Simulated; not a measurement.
# Ag2S8Cd4Ga2, r2SCAN: a self-consistent calculation at fixed positions

Program: an electronic-structure code (development build), plane waves with its own PAW datasets. The cell is a crystal's, with a point defect. It was generated, and needn't be a real material. It carries a charge of -1 e.

## Input

Lengths are in Å, energies in eV and positions fractional. Keys for the starting density, mixing and convergence are left out.

```yaml
crystal:
  lattice:
    - [7.708862, -0.04314, -0.176817]
    - [-0.036779, 6.952167, -0.102005]
    - [-0.143404, -0.097036, 6.519294]
  atoms:
    - { symbol: Ag, position: [0.992751, 0.338118, 0.507665] }
    - { symbol: Ag, position: [0.481545, 0.64854, 0.001817] }
    - { symbol: S, position: [0.260306, 0.832115, 0.511184] }
    - { symbol: Cd, position: [0.238337, 0.143486, 0.032893] }
    - { symbol: Cd, position: [0.730682, 0.807196, 0.525363] }
    - { symbol: Cd, position: [0.755902, 0.168882, 0.004326] }
    - { symbol: Ga, position: [0.490215, 0.296686, 0.519042] }
    - { symbol: Ga, position: [0.000654, 0.676702, 0.996187] }
    - { symbol: S, position: [0.248357, 0.162857, 0.400027] }
    - { symbol: S, position: [0.22051, 0.804196, 0.91218] }
    - { symbol: S, position: [0.729348, 0.172478, 0.363573] }
    - { symbol: S, position: [0.775844, 0.825893, 0.887533] }
    - { symbol: Cd, position: [0.990206, 0.672015, 0.370305] }
    - { symbol: S, position: [0.507199, 0.339132, 0.853931] }
    - { symbol: S, position: [0.504299, 0.637036, 0.408001] }
    - { symbol: S, position: [0.004699, 0.36462, 0.890269] }
kpoints:
  mp_grid: { grid: [3, 3, 3], shift: [0.5, 0.0, 0.0] }
magnetization:
  spin_polarized: false
scf:
  occupations: { method: fermi_dirac, width: 0.0843 }
  lower_state_search: "off"
hamiltonian:
  pseudopotentials: { kind: paw }
  xc: r2scan
total_charge: -1
basis:
  ecutwfc: 500
```

## Result

- Free energy: -63101.1137 eV per cell, -3943.8196 eV per atom (its zero depends on the PAW datasets)
- Energy extrapolated to zero smearing: -63101.0636 eV per cell
- Valence electrons: 193
- k-points at the start of the run: 14
- Spin: not polarised

Electrons near each atom are the smooth valence density's integral over a sphere (radii in Å: Ag 1.40, S 1.32, Cd 1.40, Ga 1.40). The spheres may overlap, only waves up to 11 Å⁻¹ are summed, and the values aren't ionic charges.

| Atom | Electrons |
|---|---|
| Ag 1 | 18.23 |
| Ag 2 | 18.19 |
| S 3 | 5.27 |
| Cd 4 | 18.81 |
| Cd 5 | 19.14 |
| Cd 6 | 18.93 |
| Ga 7 | 12.39 |
| Ga 8 | 12.89 |
| S 9 | 5.55 |
| S 10 | 5.69 |
| S 11 | 5.49 |
| S 12 | 5.60 |
| Cd 13 | 19.09 |
| S 14 | 5.56 |
| S 15 | 5.50 |
| S 16 | 5.50 |

Long-wave Fourier components of the smooth valence density, as the integral over the cell of the density times exp(-iG·r), in electrons:

| h k l | d, Å | Re | Im |
|---|---|---|---|
| 1 0 0 | 7.703 | 14.2 | 12.5 |
| 0 1 0 | 6.949 | -8.11 | 2.27 |
| 0 0 1 | 6.512 | 3.98 | -8.33 |
| 1 -1 0 | 5.191 | 3.69 | -1.96 |
| 1 1 0 | 5.130 | -15.3 | 6.25 |
| 1 0 -1 | 5.088 | -7.24 | -4.24 |
| 1 0 1 | 4.866 | -15.9 | -24.2 |
| 0 1 -1 | 4.824 | 7.45 | -6.73 |
| 0 1 1 | 4.683 | 15.2 | -5.01 |
| 1 1 -1 | 4.136 | 26.5 | -12.9 |
| 1 -1 -1 | 4.075 | 7.66 | -1.61 |
| 1 -1 1 | 4.043 | -12.0 | 7.02 |
| 1 1 1 | 3.931 | 32.8 | -4.95 |
| 2 0 0 | 3.851 | 11.9 | 1.53 |

This state isn't known to be the ground state.
